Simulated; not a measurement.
# Tl4O2, a composed functional: a self-consistent calculation at fixed positions

Program: an electronic-structure code (development build), plane waves with its own PAW datasets. The cell is a crystal's, with a point defect. It was generated, and needn't be a real material.

## Input

Lengths are in Å, energies in eV and positions fractional. Keys for the starting density, mixing and convergence are left out.

```yaml
crystal:
  lattice:
    - [1.787766, 3.173127, -0.003312]
    - [-1.790661, 3.174798, 0.077336]
    - [-0.288352, -1.962655, 13.139162]
  atoms:
    - { symbol: Tl, position: [0.317816, 0.25736, 0.885681] }
    - { symbol: Tl, position: [0.784873, 0.695573, 0.11647] }
    - { symbol: O, position: [0.092225, 0.130156, 0.370799] }
    - { symbol: Tl, position: [0.839386, 0.859973, 0.632617] }
    - { symbol: Tl, position: [0.366722, 0.446903, 0.245964] }
    - { symbol: O, position: [0.580533, 0.536377, 0.759267] }
kpoints:
  mp_grid: { grid: [6, 6, 2], shift: [0.0, 0.5, 0.5] }
magnetization:
  spin_polarized: false
scf:
  occupations: { method: fermi_dirac, width: 0.0371 }
  lower_state_search: "off"
hamiltonian:
  pseudopotentials: { kind: paw }
  xc: { exchange: r2scan, correlation: pbesol }
basis:
  ecutwfc: 500
```

## Result

- Free energy: -47025.2278 eV per cell, -7837.5380 eV per atom (its zero depends on the PAW datasets)
- Energy extrapolated to zero smearing: -47025.2232 eV per cell
- Valence electrons: 64
- k-points at the start of the run: 36
- Spin: not polarised

Electrons near each atom are the smooth valence density's integral over a sphere (radii in Å: Tl 1.40, O 0.95). The spheres may overlap, only waves up to 11 Å⁻¹ are summed, and the values aren't ionic charges.

| Atom | Electrons |
|---|---|
| Tl 1 | 11.14 |
| Tl 2 | 11.54 |
| O 3 | 5.34 |
| Tl 4 | 11.13 |
| Tl 5 | 11.43 |
| O 6 | 5.50 |

Long-wave Fourier components of the smooth valence density, as its integral over the cell times exp(-iG·r), in electrons:

| h k l | d, Å | Re | Im |
|---|---|---|---|
| 0 0 1 | 13.151 | 6.78 | -1.74 |
| 0 0 2 | 6.576 | -15.4 | -5.14 |
| 0 0 3 | 4.384 | -0.76 | 6.22 |
| 0 0 4 | 3.288 | -14.6 | 1.22 |
| 1 1 -1 | 3.157 | -7.66 | 1.32 |
| 1 1 0 | 3.144 | -8.92 | 8.36 |
| 0 1 0 | 3.118 | -6.34 | 0.51 |
| 1 0 0 | 3.099 | -2.65 | 0.97 |
| 1 0 -1 | 3.090 | -1.77 | 0.02 |
| 0 1 -1 | 3.054 | -6.94 | -6.48 |
| 0 1 1 | 3.015 | -8.26 | 2.71 |
| 1 1 -2 | 3.001 | -15.2 | -7.20 |
| 1 1 1 | 2.968 | -9.74 | -0.57 |
| 1 0 1 | 2.947 | -11.2 | -4.31 |

This state isn't known to be the ground state.
